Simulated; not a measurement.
# Sc10Sn6, a composed functional: a self-consistent calculation at fixed positions

Program: an electronic-structure code (development build), plane waves with its own PAW datasets. The cell is a known structure type with other elements put in, at an estimated volume, with no exact symmetry. It was generated, and needn't be a real material.

## Input

Lengths are in Å, energies in eV and positions fractional. Keys for the starting density, mixing and convergence are left out.

```yaml
crystal:
  lattice:
    - [8.31426005, 0.10782812, 0.02188228]
    - [-4.0637481, 6.94759732, 0.04192914]
    - [0.01586872, 0.04427188, 6.03321919]
  atoms:
    - { symbol: Sc, position: [0.20277, 0.981009, 0.2593] }
    - { symbol: Sc, position: [0.212099, 0.239776, 0.768416] }
    - { symbol: Sc, position: [0.971034, 0.24031, 0.253549] }
    - { symbol: Sc, position: [0.815453, 0.039925, 0.787418] }
    - { symbol: Sc, position: [0.775771, 0.741624, 0.285462] }
    - { symbol: Sc, position: [0.044182, 0.797039, 0.766877] }
    - { symbol: Sc, position: [0.324485, 0.675692, 0.974118] }
    - { symbol: Sc, position: [0.636947, 0.348743, 0.522934] }
    - { symbol: Sc, position: [0.655096, 0.318546, 0.944128] }
    - { symbol: Sc, position: [0.305152, 0.661338, 0.521592] }
    - { symbol: Sn, position: [0.632532, 0.018689, 0.243298] }
    - { symbol: Sn, position: [0.554091, 0.567327, 0.699499] }
    - { symbol: Sn, position: [0.00709, 0.596756, 0.254361] }
    - { symbol: Sn, position: [0.444104, 0.040451, 0.723283] }
    - { symbol: Sn, position: [0.341025, 0.372082, 0.26834] }
    - { symbol: Sn, position: [0.015954, 0.399276, 0.658493] }
kpoints:
  mp_grid: { grid: [3, 3, 3], shift: [0.5, 0.0, 0.0] }
magnetization:
  spin_polarized: false
scf:
  occupations: { method: fermi_dirac }
  lower_state_search: "off"
hamiltonian:
  pseudopotentials: { kind: paw }
  xc: { exchange: rpbe, correlation: none }
basis:
  ecutwfc: 420
```

## Result

- Free energy: -56912.7743 eV per cell, -3557.0484 eV per atom (its zero depends on the PAW datasets)
- Energy extrapolated to zero smearing: -56912.5916 eV per cell
- Valence electrons: 194
- k-points at the start of the run: 14
- Spin: not polarised

Electrons near each atom are the smooth valence density's integral over a sphere (radii in Å: Sc 1.40, Sn 1.40). The spheres may overlap, only waves up to 11 Å⁻¹ are summed, and the values aren't ionic charges.

| Atom | Electrons |
|---|---|
| Sc 1 | 9.54 |
| Sc 2 | 9.68 |
| Sc 3 | 9.83 |
| Sc 4 | 9.55 |
| Sc 5 | 9.49 |
| Sc 6 | 9.46 |
| Sc 7 | 9.60 |
| Sc 8 | 10.01 |
| Sc 9 | 9.77 |
| Sc 10 | 9.94 |
| Sn 11 | 12.53 |
| Sn 12 | 12.67 |
| Sn 13 | 12.68 |
| Sn 14 | 12.71 |
| Sn 15 | 12.53 |
| Sn 16 | 12.81 |

Long-wave Fourier components of the smooth valence density, as the integral over the cell of the density times exp(-iG·r), in electrons:

| h k l | d, Å | Re | Im |
|---|---|---|---|
| 1 0 0 | 7.231 | -3.75 | -6.84 |
| 1 -1 0 | 7.066 | -12.6 | 3.55 |
| 0 1 0 | 6.999 | -12.5 | -10.3 |
| 0 0 1 | 6.033 | -12.7 | 4.59 |
| 1 0 1 | 4.660 | 3.60 | -9.39 |
| 1 0 -1 | 4.605 | -2.68 | 12.0 |
| 0 1 1 | 4.603 | 17.4 | -0.65 |
| 1 -1 -1 | 4.595 | -2.71 | 0.98 |
| 1 -1 1 | 4.581 | 0.16 | -0.19 |
| 0 1 -1 | 4.537 | 6.10 | 2.30 |
| 2 -1 0 | 4.156 | -4.95 | 2.31 |
| 1 1 0 | 4.115 | 2.37 | 11.4 |
| 1 -2 0 | 4.024 | -14.0 | -0.09 |
| 2 0 0 | 3.615 | 3.45 | -7.99 |

This state isn't known to be the ground state.
